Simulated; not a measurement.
# Gd2As2, PBE: a self-consistent calculation at fixed positions

Program: an electronic-structure code (development build), plane waves with its own PAW datasets. The cell matches entry 9008637 of the Crystallography Open Database, at 0.993 times its volume per atom.

## Input

Lengths are in Å, energies in eV and positions fractional. Keys for the starting density, mixing and convergence are left out.

```yaml
crystal:
  lattice:
    - [0.0, 5.84091729, 5.84091729]
    - [2.92045865, 0.0, 2.92045865]
    - [2.92045865, 2.92045865, 0.0]
  atoms:
    - { symbol: Gd, position: [0.0, 0.0, 0.0], spin: 7.0 }
    - { symbol: Gd, position: [0.5, 0.0, 0.0], spin: -7.0 }
    - { symbol: As, position: [0.25, 0.5, 0.5] }
    - { symbol: As, position: [0.75, 0.5, 0.5] }
kpoints:
  mp_grid: { grid: [3, 5, 5], shift: [0.5, 0.5, 0.5] }
magnetization:
  spin_polarized: true
scf:
  occupations: { method: methfessel_paxton, width: 0.017 }
hamiltonian:
  pseudopotentials: { kind: paw }
  xc: pbe
basis:
  ecutwfc: 420
```

## Result

- Free energy: -28382.8775 eV per cell, -7095.7194 eV per atom (its zero depends on the PAW datasets)
- Energy extrapolated to zero smearing: -28382.8775 eV per cell
- Valence electrons: 66
- k-points at the start of the run: 24
- Spin: collinear
- Total spin moment of the cell: about 0.0 μB

Electrons near each atom are the smooth valence density's integral over a sphere (radii in Å: Gd 1.40, As 1.40). The spheres may overlap, only waves up to 11 Å⁻¹ are summed, and the values aren't ionic charges. The spin moments are the program's own, from other spheres that don't overlap.

| Atom | Electrons | Spin moment, μB |
|---|---|---|
| Gd 1 | 15.72 | 6.93 |
| Gd 2 | 15.72 | -6.93 |
| As 3 | 14.26 | 0.00 |
| As 4 | 14.26 | 0.00 |

Long-wave Fourier components of the smooth valence density, as its integral over the cell times exp(-iG·r), in electrons:

| h k l | d, Å | Re | Im |
|---|---|---|---|
| 2 1 1 | 3.372 | 1.01 | 0.00 |
| 0 0 1 | 3.372 | 1.00 | 0.00 |
| 0 1 0 | 3.372 | 1.00 | 0.00 |
| 2 0 0 | 3.372 | 1.00 | 0.00 |
| 0 1 1 | 2.921 | 40.1 | 0.00 |
| 2 0 1 | 2.921 | 40.1 | 0.00 |
| 2 1 0 | 2.921 | 40.1 | 0.00 |
| 2 1 2 | 2.065 | 28.4 | 0.00 |
| 2 2 1 | 2.065 | 28.4 | 0.00 |
| 0 1 -1 | 2.065 | 28.3 | 0.00 |
| 4 1 1 | 2.065 | 28.3 | 0.00 |
| 2 0 -1 | 2.065 | 28.3 | 0.00 |
| 2 -1 0 | 2.065 | 28.3 | 0.00 |
| 2 0 2 | 1.761 | -1.82 | 0.00 |

This state isn't known to be the ground state.
